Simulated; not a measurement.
# O8Pt4Rb4Na8, r2SCAN: a self-consistent calculation at fixed positions

Program: an electronic-structure code (development build), plane waves with its own PAW datasets. The cell is disordered. It was generated, and needn't be a real material.

## Input

Lengths are in Å, energies in eV and positions fractional. Keys for the starting density, mixing and convergence are left out.

```yaml
crystal:
  lattice:
    - [7.698149, -0.361802, -1.192989]
    - [0.060121, 6.845731, -1.710612]
    - [0.102133, -0.294523, 9.162566]
  atoms:
    - { symbol: O, position: [0.07995, 0.060167, 0.205185] }
    - { symbol: O, position: [0.337305, 0.41389, 0.201449] }
    - { symbol: O, position: [0.421071, 0.821637, 0.727318] }
    - { symbol: O, position: [0.715517, 0.245856, 0.485611] }
    - { symbol: O, position: [0.273272, 0.004638, 0.129495] }
    - { symbol: O, position: [0.580572, 0.801859, 0.875343] }
    - { symbol: O, position: [0.932217, 0.320488, 0.560106] }
    - { symbol: O, position: [0.094289, 0.281211, 0.133415] }
    - { symbol: Pt, position: [0.360252, 0.193108, 0.989263] }
    - { symbol: Pt, position: [0.839064, 0.923972, 0.073121] }
    - { symbol: Pt, position: [0.849204, 0.579425, 0.097805] }
    - { symbol: Pt, position: [0.90116, 0.44456, 0.333315] }
    - { symbol: Rb, position: [0.91563, 0.938427, 0.413716] }
    - { symbol: Rb, position: [0.092663, 0.852211, 0.835833] }
    - { symbol: Rb, position: [0.278497, 0.463212, 0.485404] }
    - { symbol: Rb, position: [0.747146, 0.187399, 0.86729] }
    - { symbol: Na, position: [0.277008, 0.81717, 0.302261] }
    - { symbol: Na, position: [0.16434, 0.518135, 0.013592] }
    - { symbol: Na, position: [0.618075, 0.183613, 0.223703] }
    - { symbol: Na, position: [0.265146, 0.11746, 0.655182] }
    - { symbol: Na, position: [0.591363, 0.607975, 0.265358] }
    - { symbol: Na, position: [0.760133, 0.545179, 0.707257] }
    - { symbol: Na, position: [0.565056, 0.906953, 0.548831] }
    - { symbol: Na, position: [0.445151, 0.493384, 0.83548] }
kpoints:
  mp_grid: { grid: [3, 3, 2], shift: [0.5, 0.0, 0.5] }
magnetization:
  spin_polarized: false
scf:
  occupations: { method: fermi_dirac }
  lower_state_search: "off"
hamiltonian:
  pseudopotentials: { kind: paw }
  xc: r2scan
basis:
  ecutwfc: 500
```

## Result

- Free energy: -79696.2017 eV per cell, -3320.6751 eV per atom (its zero depends on the PAW datasets)
- Energy extrapolated to zero smearing: -79696.0258 eV per cell
- Valence electrons: 228
- k-points at the start of the run: 9
- Spin: not polarised

Electrons near each atom are the smooth valence density's integral over a sphere (radii in Å: O 0.95, Pt 1.40, Rb 1.40, Na 1.40). The spheres may overlap, only waves up to 11 Å⁻¹ are summed, and the values aren't ionic charges.

| Atom | Electrons |
|---|---|
| O 1 | 5.40 |
| O 2 | 5.51 |
| O 3 | 5.46 |
| O 4 | 5.43 |
| O 5 | 5.45 |
| O 6 | 5.42 |
| O 7 | 5.43 |
| O 8 | 5.33 |
| Pt 9 | 16.82 |
| Pt 10 | 16.95 |
| Pt 11 | 17.04 |
| Pt 12 | 16.84 |
| Rb 13 | 7.56 |
| Rb 14 | 7.52 |
| Rb 15 | 7.51 |
| Rb 16 | 7.54 |
| Na 17 | 8.32 |
| Na 18 | 8.46 |
| Na 19 | 8.42 |
| Na 20 | 8.32 |
| Na 21 | 8.47 |
| Na 22 | 8.27 |
| Na 23 | 8.34 |
| Na 24 | 8.35 |

Long-wave Fourier components of the smooth valence density, as its integral over the cell times exp(-iG·r), in electrons:

| h k l | d, Å | Re | Im |
|---|---|---|---|
| 0 0 1 | 8.724 | 31.1 | -31.8 |
| 1 0 0 | 7.715 | 6.56 | 11.1 |
| 0 1 0 | 6.782 | -6.79 | -9.49 |
| 0 1 -1 | 6.256 | 11.2 | -9.05 |
| 1 0 -1 | 6.249 | -8.62 | 18.8 |
| 1 0 1 | 5.402 | 11.6 | -32.1 |
| 1 -1 0 | 5.197 | 3.94 | -12.3 |
| 1 1 -1 | 5.029 | -18.2 | 21.3 |
| 1 1 0 | 4.996 | -19.9 | -12.1 |
| 0 1 1 | 4.756 | -0.29 | 11.0 |
| 1 -1 1 | 4.706 | 22.6 | -13.6 |
| 0 0 2 | 4.362 | 0.20 | -13.9 |
| 1 -1 -1 | 4.258 | 31.7 | -17.6 |
| 0 1 -2 | 4.240 | 16.2 | -2.25 |

This state isn't known to be the ground state.
